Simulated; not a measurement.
# PrZn, HSE06: a self-consistent calculation at fixed positions

Program: an electronic-structure code (development build), plane waves with its own PAW datasets. The cell is a known structure type with other elements put in, at an estimated volume. It was generated, and needn't be a real material.

## Input

Lengths are in Å, energies in eV and positions fractional. Keys for the starting density, mixing and convergence are left out.

```yaml
crystal:
  lattice:
    - [3.64969, 0.0, 0.0]
    - [0.0, 3.64969, 0.0]
    - [0.0, 0.0, 3.64969]
  atoms:
    - { symbol: Pr, position: [0.5, 0.5, 0.5] }
    - { symbol: Zn, position: [0.0, 0.0, 0.0] }
kpoints:
  mp_grid: { grid: [3, 3, 3], shift: [0, 0, 0] }
magnetization:
  spin_polarized: false
scf:
  occupations: { method: fermi_dirac }
hamiltonian:
  pseudopotentials: { kind: paw }
  xc: hse06
basis:
  ecutwfc: 420
```

## Result

The hybrid ran on the mesh above. Its free energy and density were then corrected to a 5×5×5 mesh, by adding the change that a PBE run showed between the two meshes.

- Free energy: -10255.7971 eV per cell, -5127.8986 eV per atom (its zero depends on the PAW datasets)
- Valence electrons: 25
- k-points at the start of the run: 4
- Spin: not polarised

Electrons near each atom are the smooth valence density's integral over a sphere (radii in Å: Pr 1.40, Zn 1.40). The spheres may overlap, only waves up to 11 Å⁻¹ are summed, and the values aren't ionic charges.

| Atom | Electrons |
|---|---|
| Pr 1 | 10.51 |
| Zn 2 | 11.15 |

Long-wave Fourier components of the smooth valence density, as its integral over the cell times exp(-iG·r), in electrons:

| h k l | d, Å | Re | Im |
|---|---|---|---|
| 0 0 1 | 3.650 | 2.29 | 0.00 |
| 0 1 0 | 3.650 | 2.29 | 0.00 |
| 1 0 0 | 3.650 | 2.29 | 0.00 |
| 0 1 1 | 2.581 | 12.0 | 0.00 |
| 0 1 -1 | 2.581 | 12.0 | 0.00 |
| 1 0 1 | 2.581 | 12.0 | 0.00 |
| 1 0 -1 | 2.581 | 12.0 | 0.00 |
| 1 1 0 | 2.581 | 12.0 | 0.00 |
| 1 -1 0 | 2.581 | 12.0 | 0.00 |
| 1 1 1 | 2.107 | 3.78 | 0.00 |
| 1 1 -1 | 2.107 | 3.78 | 0.00 |
| 1 -1 1 | 2.107 | 3.78 | 0.00 |
| 1 -1 -1 | 2.107 | 3.78 | 0.00 |
| 0 0 2 | 1.825 | 7.61 | 0.00 |

A later search on this cell and these settings reached a lower state, so the state above isn't the ground state.
